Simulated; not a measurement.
# In2Ga2Se4, r2SCAN: a self-consistent calculation at fixed positions

Program: an electronic-structure code (development build), plane waves with its own PAW datasets. The cell is a known structure type with other elements put in, at an estimated volume. It was generated, and needn't be a real material.

## Input

Lengths are in Å, energies in eV and positions fractional. Keys for the starting density, mixing and convergence are left out.

```yaml
crystal:
  lattice:
    - [0.0, 0.0, 6.327927]
    - [3.970609, -3.970609, 3.163963]
    - [3.970609, 3.970609, -3.163963]
  atoms:
    - { symbol: In, position: [0.25, 0.0, 0.0] }
    - { symbol: In, position: [0.75, 0.0, 0.0] }
    - { symbol: Ga, position: [0.75, 0.5, 0.5] }
    - { symbol: Ga, position: [0.25, 0.5, 0.5] }
    - { symbol: Se, position: [0.657, 0.5, 0.814] }
    - { symbol: Se, position: [0.157, 0.186, 0.5] }
    - { symbol: Se, position: [0.343, 0.5, 0.186] }
    - { symbol: Se, position: [0.843, 0.814, 0.5] }
kpoints:
  mp_grid: { grid: [4, 3, 3], shift: [0.0, 0.5, 0.5] }
magnetization:
  spin_polarized: false
scf:
  occupations: { method: fermi_dirac }
  lower_state_search: "off"
hamiltonian:
  pseudopotentials: { kind: paw }
  xc: r2scan
basis:
  ecutwfc: 500
```

## Result

- Free energy: -40721.1778 eV per cell, -5090.1472 eV per atom (its zero depends on the PAW datasets)
- Energy extrapolated to zero smearing: -40721.1710 eV per cell
- Valence electrons: 116
- k-points at the start of the run: 14
- Spin: not polarised

Electrons near each atom are the smooth valence density's integral over a sphere (radii in Å: In 1.40, Ga 1.40, Se 1.40). The spheres may overlap, only waves up to 11 Å⁻¹ are summed, and the values aren't ionic charges.

| Atom | Electrons |
|---|---|
| In 1 | 11.23 |
| In 2 | 11.23 |
| Ga 3 | 12.32 |
| Ga 4 | 12.32 |
| Se 5 | 15.14 |
| Se 6 | 15.14 |
| Se 7 | 15.14 |
| Se 8 | 15.14 |

Long-wave Fourier components of the smooth valence density, as its integral over the cell times exp(-iG·r), in electrons:

| h k l | d, Å | Re | Im |
|---|---|---|---|
| 0 0 1 | 5.615 | -18.5 | 0.00 |
| 0 1 0 | 5.615 | -18.5 | 0.00 |
| 0 1 -1 | 3.971 | 19.1 | 0.00 |
| 0 1 1 | 3.971 | 19.1 | 0.00 |
| 2 1 -1 | 3.164 | 11.2 | 0.00 |
| 1 0 1 | 3.097 | -34.2 | 0.00 |
| 1 0 -2 | 3.097 | 34.2 | 0.00 |
| 1 1 1 | 3.097 | 34.2 | 0.00 |
| 1 1 -2 | 3.097 | -34.2 | 0.00 |
| 1 2 -1 | 3.097 | 34.2 | 0.00 |
| 1 -1 0 | 3.097 | 34.2 | 0.00 |
| 1 -1 -1 | 3.097 | -34.2 | 0.00 |
| 1 2 0 | 3.097 | -34.2 | 0.00 |
| 0 0 2 | 2.808 | 37.9 | 0.00 |

This state isn't known to be the ground state.
